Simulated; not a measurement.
# Na2O2Rh, a composed functional: a self-consistent calculation at fixed positions

Program: an electronic-structure code (development build), plane waves with its own PAW datasets. The cell is a known structure type with other elements put in, at an estimated volume. It was generated, and needn't be a real material.

## Input

Lengths are in Å, energies in eV and positions fractional. Keys for the starting density, mixing and convergence are left out.

```yaml
crystal:
  lattice:
    - [0.0, 3.21750778, 0.0]
    - [3.21750778, 0.0, 0.0]
    - [1.60875389, 1.60875389, -6.26909702]
  atoms:
    - { symbol: Na, position: [0.325, 0.325, 0.35] }
    - { symbol: Na, position: [0.675, 0.675, 0.65] }
    - { symbol: O, position: [0.148, 0.148, 0.704] }
    - { symbol: O, position: [0.852, 0.852, 0.296] }
    - { symbol: Rh, position: [0.0, 0.0, 0.0] }
kpoints:
  mp_grid: { grid: [6, 6, 3], shift: [0.5, 0.5, 0.5] }
magnetization:
  spin_polarized: false
scf:
  occupations: { method: fermi_dirac, width: 0.0104 }
  lower_state_search: "off"
hamiltonian:
  pseudopotentials: { kind: paw }
  xc:
    exchange: { pbe: { weight: 1.0, kappa: 0.497, mu: 0.197 } }
    correlation: lyp
basis:
  ecutwfc: 420
```

## Result

- Free energy: -10471.2607 eV per cell, -2094.2521 eV per atom (its zero depends on the PAW datasets)
- Energy extrapolated to zero smearing: -10471.2594 eV per cell
- Valence electrons: 47
- k-points at the start of the run: 33
- Spin: not polarised

Electrons near each atom are the smooth valence density's integral over a sphere (radii in Å: Na 1.40, O 0.95, Rh 1.40). The spheres may overlap, only waves up to 11 Å⁻¹ are summed, and the values aren't ionic charges.

| Atom | Electrons |
|---|---|
| Na 1 | 8.65 |
| Na 2 | 8.65 |
| O 3 | 5.68 |
| O 4 | 5.68 |
| Rh 5 | 16.51 |

Long-wave Fourier components of the smooth valence density, as its integral over the cell times exp(-iG·r), in electrons:

| h k l | d, Å | Re | Im |
|---|---|---|---|
| 0 0 1 | 6.269 | 2.18 | 0.00 |
| 0 0 2 | 3.135 | -0.86 | 0.00 |
| 0 1 0 | 3.116 | 10.2 | 0.00 |
| 0 1 1 | 3.116 | 10.2 | 0.00 |
| 1 0 0 | 3.116 | 10.2 | 0.00 |
| 1 0 1 | 3.116 | 10.2 | 0.00 |
| 0 1 2 | 2.550 | 13.9 | 0.00 |
| 0 1 -1 | 2.550 | 13.9 | 0.00 |
| 1 0 2 | 2.550 | 13.9 | 0.00 |
| 1 0 -1 | 2.550 | 13.9 | 0.00 |
| 1 1 1 | 2.275 | 26.5 | 0.00 |
| 1 -1 0 | 2.275 | 26.5 | 0.00 |
| 1 1 0 | 2.139 | -1.18 | 0.00 |
| 1 1 2 | 2.139 | -1.18 | 0.00 |

This state isn't known to be the ground state.
